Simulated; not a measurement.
# Al3Tm2Si2, r2SCAN +U: a self-consistent calculation at fixed positions

Program: an electronic-structure code (development build), plane waves with its own PAW datasets. The cell matches entry 1535332 of the Crystallography Open Database, at 1.001 times its volume per atom.

## Input

Lengths are in Å, energies in eV and positions fractional. Keys for the starting density, mixing and convergence are left out.

```yaml
crystal:
  lattice:
    - [5.00585061, 1.99705903, 0.0]
    - [5.00585061, -1.99705903, 0.0]
    - [1.18523243, 0.0, -6.42123594]
  atoms:
    - { symbol: Al, position: [0.0, 0.0, 0.0] }
    - { symbol: Tm, position: [0.61933, 0.61933, 0.67687], spin: 2.0 }
    - { symbol: Tm, position: [0.38067, 0.38067, 0.32313], spin: -2.0 }
    - { symbol: Al, position: [0.3051, 0.3051, 0.8669] }
    - { symbol: Al, position: [0.6949, 0.6949, 0.1331] }
    - { symbol: Si, position: [0.0943, 0.0943, 0.3613] }
    - { symbol: Si, position: [0.9057, 0.9057, 0.6387] }
kpoints:
  mp_grid: { grid: [5, 5, 3], shift: [0.0, 0.0, 0.0] }
magnetization:
  spin_polarized: true
scf:
  occupations: { method: fermi_dirac }
hamiltonian:
  pseudopotentials: { kind: paw }
  xc: r2scan
  hubbard:
    projectors: all-electron-ortho-atomic
    sites: [{ species: Tm, l: f, u_eff: 5.98 }]
basis:
  ecutwfc: 500
```

## Result

- Free energy: -28747.9450 eV per cell, -4106.8493 eV per atom (its zero depends on the PAW datasets)
- Energy extrapolated to zero smearing: -28747.9179 eV per cell
- Valence electrons: 63
- k-points at the start of the run: 24
- Spin: collinear
- Total spin moment of the cell: about 0.0 μB

Electrons near each atom are the smooth valence density's integral over a sphere (radii in Å: Al 1.40, Tm 1.40, Si 1.40). The spheres may overlap, only waves up to 11 Å⁻¹ are summed, and the values aren't ionic charges. The spin moments are the program's own, from other spheres that don't overlap.

| Atom | Electrons | Spin moment, μB |
|---|---|---|
| Al 1 | 2.09 | 0.00 |
| Tm 2 | 20.84 | 2.04 |
| Tm 3 | 20.84 | -2.04 |
| Al 4 | 2.15 | 0.00 |
| Al 5 | 2.15 | 0.00 |
| Si 6 | 3.58 | 0.00 |
| Si 7 | 3.58 | 0.00 |

Long-wave Fourier components of the smooth valence density, as its integral over the cell times exp(-iG·r), in electrons:

| h k l | d, Å | Re | Im |
|---|---|---|---|
| 0 0 1 | 6.421 | -17.3 | 0.00 |
| 1 1 0 | 4.923 | 3.74 | 0.00 |
| 1 1 1 | 4.302 | 26.5 | 0.00 |
| 0 1 0 | 3.701 | -22.2 | 0.00 |
| 1 0 0 | 3.701 | -22.2 | 0.00 |
| 1 1 -1 | 3.604 | -29.4 | 0.00 |
| 0 1 1 | 3.306 | -10.7 | 0.00 |
| 1 0 1 | 3.306 | -10.7 | 0.00 |
| 0 0 2 | 3.211 | -19.5 | 0.00 |
| 0 1 -1 | 3.116 | 29.0 | 0.00 |
| 1 0 -1 | 3.116 | 29.0 | 0.00 |
| 1 1 2 | 2.945 | -24.0 | 0.00 |
| 1 2 0 | 2.536 | 17.5 | 0.00 |
| 2 1 0 | 2.536 | 17.5 | 0.00 |

This state isn't known to be the ground state. An open f shell has many self-consistent states, and a run often ends in a higher one.
